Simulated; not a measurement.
# S4LaFe3, r2SCAN: a self-consistent calculation at fixed positions

Program: an electronic-structure code (development build), plane waves with its own PAW datasets. The cell is a known structure type with other elements put in, at an estimated volume. It was generated, and needn't be a real material.

## Input

Lengths are in Å, energies in eV and positions fractional. Keys for the starting density, mixing and convergence are left out.

```yaml
crystal:
  lattice:
    - [0.0, 5.47352152, 0.0]
    - [5.47352152, 0.0, 0.0]
    - [2.73676127, 2.73676127, -5.46392763]
  atoms:
    - { symbol: S, position: [0.61685, 0.61685, 0.25784] }
    - { symbol: S, position: [0.38315, 0.87469, 0.74216] }
    - { symbol: S, position: [0.12531, 0.12531, 0.25784] }
    - { symbol: S, position: [0.87469, 0.38315, 0.74216] }
    - { symbol: La, position: [0.0, 0.0, 0.0] }
    - { symbol: Fe, position: [0.25, 0.75, 0.5], spin: 0.0 }
    - { symbol: Fe, position: [0.75, 0.25, 0.5], spin: -1.0 }
    - { symbol: Fe, position: [0.5, 0.5, 0.0], spin: 1.0 }
kpoints:
  mp_grid: { grid: [4, 4, 4], shift: [0.0, 0.0, 0.5] }
magnetization:
  spin_polarized: true
scf:
  occupations: { method: methfessel_paxton, width: 0.0118 }
hamiltonian:
  pseudopotentials: { kind: paw }
  xc: r2scan
basis:
  ecutwfc: 500
```

## Result

- Free energy: -23349.7893 eV per cell, -2918.7237 eV per atom (its zero depends on the PAW datasets)
- Energy extrapolated to zero smearing: -23349.7893 eV per cell
- Valence electrons: 83
- k-points at the start of the run: 12
- Spin: collinear
- Total spin moment of the cell: about 3.2 μB

Electrons near each atom are the smooth valence density's integral over a sphere (radii in Å: S 1.32, La 1.40, Fe 1.40). The spheres may overlap, only waves up to 11 Å⁻¹ are summed, and the values aren't ionic charges. The spin moments are the program's own, from other spheres that don't overlap.

| Atom | Electrons | Spin moment, μB |
|---|---|---|
| S 1 | 5.67 | 0.01 |
| S 2 | 5.67 | 0.01 |
| S 3 | 5.67 | 0.01 |
| S 4 | 5.67 | 0.01 |
| La 5 | 8.77 | 0.01 |
| Fe 6 | 15.46 | 3.06 |
| Fe 7 | 15.44 | -3.10 |
| Fe 8 | 15.44 | 2.88 |

Long-wave Fourier components of the smooth valence density, as its integral over the cell times exp(-iG·r), in electrons:

| h k l | d, Å | Re | Im |
|---|---|---|---|
| 0 0 1 | 5.464 | -7.26 | 0.00 |
| 0 1 0 | 4.894 | -6.92 | 0.02 |
| 0 1 1 | 4.894 | -6.92 | -0.02 |
| 1 0 0 | 4.894 | -6.92 | -0.02 |
| 1 0 1 | 4.894 | -6.92 | 0.02 |
| 1 1 1 | 3.870 | -6.93 | 0.00 |
| 1 -1 0 | 3.870 | -6.93 | 0.00 |
| 1 1 2 | 3.158 | 39.5 | 11.8 |
| 1 -1 1 | 3.158 | 39.5 | -11.8 |
| 1 -1 -1 | 3.158 | 39.5 | 11.8 |
| 1 1 0 | 3.158 | 39.5 | -11.8 |
| 0 1 2 | 3.033 | -7.10 | 0.02 |
| 1 0 2 | 3.033 | -7.10 | -0.02 |
| 0 1 -1 | 3.033 | -7.10 | -0.02 |

This state isn't known to be the ground state.
